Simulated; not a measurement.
# P2Rb2H4O8, PBE: a self-consistent calculation at fixed positions

Program: an electronic-structure code (development build), plane waves with its own PAW datasets. The cell is a known structure type with other elements put in, then strained and with its atoms displaced. It was generated, and needn't be a real material.

## Input

Lengths are in Å, energies in eV and positions fractional. Keys for the starting density, mixing and convergence are left out.

```yaml
crystal:
  lattice:
    - [0.072992, 5.560529, 3.831415]
    - [0.068412, -5.57555, 3.852606]
    - [5.54285, 0.009886, -3.738554]
  atoms:
    - { symbol: P, position: [0.995547, 0.998928, 0.994898] }
    - { symbol: P, position: [0.747937, 0.250425, 0.496231] }
    - { symbol: Rb, position: [0.491055, 0.490641, 0.993093] }
    - { symbol: Rb, position: [0.234604, 0.736194, 0.49557] }
    - { symbol: H, position: [0.000468, 0.64453, 0.918471] }
    - { symbol: H, position: [0.721782, 0.083282, 0.076172] }
    - { symbol: H, position: [0.841785, 0.980387, 0.580487] }
    - { symbol: H, position: [0.395027, 0.254126, 0.414461] }
    - { symbol: O, position: [0.212724, 0.269544, 0.239566] }
    - { symbol: O, position: [0.037885, 0.980358, 0.765478] }
    - { symbol: O, position: [0.727004, 0.280949, 0.257113] }
    - { symbol: O, position: [0.023313, 0.471097, 0.736762] }
    - { symbol: O, position: [0.02417, 0.781997, 0.052175] }
    - { symbol: O, position: [0.725834, 0.964055, 0.945852] }
    - { symbol: O, position: [0.726554, 0.981269, 0.442722] }
    - { symbol: O, position: [0.534866, 0.271922, 0.551208] }
kpoints:
  mp_grid: { grid: [3, 3, 3], shift: [0.0, 0.0, 0.0] }
magnetization:
  spin_polarized: false
scf:
  occupations: { method: fermi_dirac }
  lower_state_search: "off"
hamiltonian:
  pseudopotentials: { kind: paw }
  xc: pbe
basis:
  ecutwfc: 420
```

## Result

- Free energy: -12656.2664 eV per cell, -791.0166 eV per atom (its zero depends on the PAW datasets)
- Energy extrapolated to zero smearing: -12656.2664 eV per cell
- Valence electrons: 80
- k-points at the start of the run: 14
- Spin: not polarised

Electrons near each atom are the smooth valence density's integral over a sphere (radii in Å: P 1.39, Rb 1.40, H 0.66, O 0.95). The spheres may overlap, only waves up to 11 Å⁻¹ are summed, and the values aren't ionic charges.

| Atom | Electrons |
|---|---|
| P 1 | 7.35 |
| P 2 | 7.33 |
| Rb 3 | 7.44 |
| Rb 4 | 7.44 |
| H 5 | 1.02 |
| H 6 | 0.99 |
| H 7 | 0.97 |
| H 8 | 0.93 |
| O 9 | 5.68 |
| O 10 | 5.76 |
| O 11 | 5.75 |
| O 12 | 5.68 |
| O 13 | 5.91 |
| O 14 | 5.92 |
| O 15 | 5.89 |
| O 16 | 5.92 |

Long-wave Fourier components of the smooth valence density, as its integral over the cell times exp(-iG·r), in electrons:

| h k l | d, Å | Re | Im |
|---|---|---|---|
| 0 0 1 | 5.611 | 0.24 | -0.05 |
| 0 1 0 | 5.588 | 6.42 | -7.04 |
| 1 0 0 | 5.574 | 7.64 | 6.49 |
| 1 -1 0 | 5.568 | -0.03 | -0.16 |
| 0 1 -1 | 5.447 | 7.65 | 7.17 |
| 1 0 -1 | 5.430 | 5.72 | -6.72 |
| 1 -1 1 | 3.954 | 17.4 | 0.44 |
| 1 -1 -1 | 3.950 | 16.8 | -0.45 |
| 1 1 -1 | 3.840 | -0.34 | -0.38 |
| 0 1 1 | 3.264 | -7.33 | 7.39 |
| 1 0 1 | 3.262 | 7.31 | 7.24 |
| 1 1 0 | 3.225 | 12.3 | 19.4 |
| 1 -2 0 | 3.221 | 8.09 | 8.48 |
| 2 -1 0 | 3.213 | -8.52 | -7.44 |

This state isn't known to be the ground state.
